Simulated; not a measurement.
# C2Cs2S, PBE0: a self-consistent calculation at fixed positions

Program: an electronic-structure code (development build), plane waves with its own PAW datasets. The cell is a known structure type with other elements put in, then strained and with its atoms displaced. It was generated, and needn't be a real material.

## Input

Lengths are in Å, energies in eV and positions fractional. Keys for the starting density, mixing and convergence are left out.

```yaml
crystal:
  lattice:
    - [5.77041, -0.05802, -0.033722]
    - [-2.935452, 5.001883, -0.051862]
    - [-0.031322, -0.073707, 5.275396]
  atoms:
    - { symbol: C, position: [0.985688, 0.992744, 0.372955] }
    - { symbol: C, position: [0.988003, 0.988509, 0.623366] }
    - { symbol: Cs, position: [0.32709, 0.675358, 0.281982] }
    - { symbol: Cs, position: [0.658148, 0.324008, 0.760639] }
    - { symbol: S, position: [0.974746, 0.999454, 0.003958] }
kpoints:
  mp_grid: { grid: [2, 2, 2], shift: [0, 0, 0] }
magnetization:
  spin_polarized: false
scf:
  occupations: { method: fermi_dirac, width: 0.0464 }
hamiltonian:
  pseudopotentials: { kind: paw }
  xc: pbe0
basis:
  ecutwfc: 420
```

## Result

The hybrid ran on the mesh above. Its free energy and density were then corrected to a 4×4×4 mesh, by adding the change that a PBE run showed between the two meshes.

- Free energy: -12752.9240 eV per cell, -2550.5848 eV per atom (its zero depends on the PAW datasets)
- Valence electrons: 32
- k-points at the start of the run: 8
- Spin: not polarised

Electrons near each atom are the smooth valence density's integral over a sphere (radii in Å: C 1.06, Cs 1.40, S 1.32). The spheres may overlap, only waves up to 11 Å⁻¹ are summed, and the values aren't ionic charges.

| Atom | Electrons |
|---|---|
| C 1 | 4.12 |
| C 2 | 4.09 |
| Cs 3 | 6.69 |
| Cs 4 | 6.69 |
| S 5 | 5.46 |

Long-wave Fourier components of the smooth valence density, as its integral over the cell times exp(-iG·r), in electrons:

| h k l | d, Å | Re | Im |
|---|---|---|---|
| 0 0 1 | 5.274 | -0.90 | -0.04 |
| 1 -1 0 | 5.035 | 5.14 | 0.59 |
| 0 1 0 | 4.971 | 6.22 | 0.41 |
| 1 0 0 | 4.946 | 5.51 | 1.01 |
| 0 1 -1 | 3.669 | -7.66 | -1.09 |
| 1 0 -1 | 3.652 | 6.85 | 1.70 |
| 1 -1 1 | 3.648 | 6.89 | -0.32 |
| 1 -1 -1 | 3.635 | -7.24 | -0.63 |
| 0 1 1 | 3.568 | 6.87 | -1.32 |
| 1 0 1 | 3.565 | -7.22 | 0.68 |
| 1 -2 0 | 2.899 | 12.2 | 0.42 |
| 2 -1 0 | 2.885 | 11.9 | 1.66 |
| 1 1 0 | 2.849 | 11.7 | 1.23 |
| 0 0 2 | 2.637 | -1.70 | 1.02 |

This state isn't known to be the ground state.
